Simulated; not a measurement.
# S2C6, r2SCAN: a self-consistent calculation at fixed positions

Program: an electronic-structure code (development build), plane waves with its own PAW datasets. The cell is a known structure type with other elements put in, at an estimated volume, with no exact symmetry. It was generated, and needn't be a real material.

## Input

Lengths are in Å, energies in eV and positions fractional. Keys for the starting density, mixing and convergence are left out.

```yaml
crystal:
  lattice:
    - [4.1649022, -0.00877974, -0.00142541]
    - [-0.00877974, 4.16270949, 0.00137379]
    - [-0.00142541, 0.00137379, 4.16354429]
  atoms:
    - { symbol: S, position: [0.996504, 0.979007, 0.01286] }
    - { symbol: S, position: [0.498331, 0.495278, 0.524858] }
    - { symbol: C, position: [0.254107, 0.010165, 0.491438] }
    - { symbol: C, position: [0.4878, 0.756869, 0.995409] }
    - { symbol: C, position: [0.754276, 0.0229, 0.488858] }
    - { symbol: C, position: [0.494101, 0.269243, 0.994323] }
    - { symbol: C, position: [0.994373, 0.493537, 0.734609] }
    - { symbol: C, position: [0.014578, 0.486124, 0.222328] }
kpoints:
  mp_grid: { grid: [4, 4, 4], shift: [0.5, 0.0, 0.5] }
magnetization:
  spin_polarized: false
scf:
  occupations: { method: fermi_dirac, width: 0.0201 }
  lower_state_search: "off"
hamiltonian:
  pseudopotentials: { kind: paw }
  xc: r2scan
basis:
  ecutwfc: 500
```

## Result

- Free energy: -3289.3179 eV per cell, -411.1647 eV per atom (its zero depends on the PAW datasets)
- Energy extrapolated to zero smearing: -3289.3155 eV per cell
- Valence electrons: 36
- k-points at the start of the run: 32
- Spin: not polarised

Electrons near each atom are the smooth valence density's integral over a sphere (radii in Å: S 1.32, C 1.06). The spheres may overlap, only waves up to 11 Å⁻¹ are summed, and the values aren't ionic charges.

| Atom | Electrons |
|---|---|
| S 1 | 5.39 |
| S 2 | 5.41 |
| C 3 | 3.30 |
| C 4 | 3.33 |
| C 5 | 3.31 |
| C 6 | 3.32 |
| C 7 | 3.32 |
| C 8 | 3.31 |

Long-wave Fourier components of the smooth valence density, as its integral over the cell times exp(-iG·r), in electrons:

| h k l | d, Å | Re | Im |
|---|---|---|---|
| 1 0 0 | 4.165 | 0.00 | -0.44 |
| 0 0 1 | 4.163 | 0.26 | 0.13 |
| 0 1 0 | 4.163 | -0.26 | -0.54 |
| 1 -1 0 | 2.950 | 0.43 | 0.08 |
| 1 0 -1 | 2.946 | 0.81 | 0.45 |
| 0 1 1 | 2.945 | 0.09 | -0.04 |
| 1 0 1 | 2.943 | 0.38 | -0.86 |
| 0 1 -1 | 2.943 | 0.23 | 1.64 |
| 1 1 0 | 2.938 | 0.86 | 0.28 |
| 1 -1 -1 | 2.408 | -0.22 | -0.15 |
| 1 -1 1 | 2.406 | 0.37 | 0.02 |
| 1 1 -1 | 2.401 | -0.22 | 0.09 |
| 1 1 1 | 2.401 | 0.08 | 0.28 |
| 2 0 0 | 2.082 | 4.25 | 0.32 |

This state isn't known to be the ground state.
